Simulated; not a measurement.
# MgSnNi2, a composed functional: a self-consistent calculation at fixed positions

Program: an electronic-structure code (development build), plane waves with its own PAW datasets. The cell is strained, with displaced atoms. It was generated, and needn't be a real material.

## Input

Lengths are in Å, energies in eV and positions fractional. Keys for the starting density, mixing and convergence are left out.

```yaml
crystal:
  lattice:
    - [0.00501, 3.218584, 3.098808]
    - [3.25915, -0.045849, 3.149667]
    - [3.129464, 3.139757, 0.083837]
  atoms:
    - { symbol: Mg, position: [0.505456, 0.531439, 0.384887] }
    - { symbol: Sn, position: [0.026913, 0.061863, 0.975029] }
    - { symbol: Ni, position: [0.29064, 0.148588, 0.252528], spin: 2.0 }
    - { symbol: Ni, position: [0.702258, 0.713136, 0.729253], spin: -2.0 }
kpoints:
  mp_grid: { grid: [5, 5, 5], shift: [0, 0, 0] }
magnetization:
  spin_polarized: true
scf:
  occupations: { method: fermi_dirac }
hamiltonian:
  pseudopotentials: { kind: paw }
  xc: { preset: r2scan0, exx: 0.375 }
basis:
  ecutwfc: 500
```

## Result

- Free energy: -19646.8468 eV per cell, -4911.7117 eV per atom (its zero depends on the PAW datasets)
- Energy extrapolated to zero smearing: -19646.8452 eV per cell
- Valence electrons: 60
- k-points at the start of the run: 63
- Spin: collinear
- Total spin moment of the cell: about -2.0 μB

Electrons near each atom are the smooth valence density's integral over a sphere (radii in Å: Mg 1.40, Sn 1.40, Ni 1.38). The spheres may overlap, only waves up to 11 Å⁻¹ are summed, and the values aren't ionic charges. The spin moments are the program's own, from other spheres that don't overlap.

| Atom | Electrons | Spin moment, μB |
|---|---|---|
| Mg 1 | 9.23 | 0.01 |
| Sn 2 | 12.63 | -0.04 |
| Ni 3 | 17.65 | -0.97 |
| Ni 4 | 17.60 | -0.99 |

Long-wave Fourier components of the smooth valence density, as its integral over the cell times exp(-iG·r), in electrons:

| h k l | d, Å | Re | Im |
|---|---|---|---|
| 0 1 0 | 3.731 | 6.80 | 0.43 |
| 1 1 1 | 3.664 | 5.80 | -5.22 |
| 1 0 0 | 3.650 | -6.43 | -1.53 |
| 0 0 1 | 3.534 | 1.42 | -3.73 |
| 1 0 1 | 3.200 | -12.0 | 2.48 |
| 0 1 1 | 3.188 | -9.90 | -11.5 |
| 1 1 0 | 3.080 | -10.6 | -18.3 |
| 1 -1 0 | 2.304 | 31.2 | -5.94 |
| 1 2 1 | 2.264 | 23.6 | 16.3 |
| 2 1 1 | 2.232 | 28.4 | 10.2 |
| 1 1 2 | 2.215 | 26.5 | 16.3 |
| 0 1 -1 | 2.206 | 28.8 | 0.19 |
| 1 0 -1 | 2.169 | 31.8 | -6.76 |
| 0 2 1 | 1.960 | -5.32 | -10.3 |

This state isn't known to be the ground state.
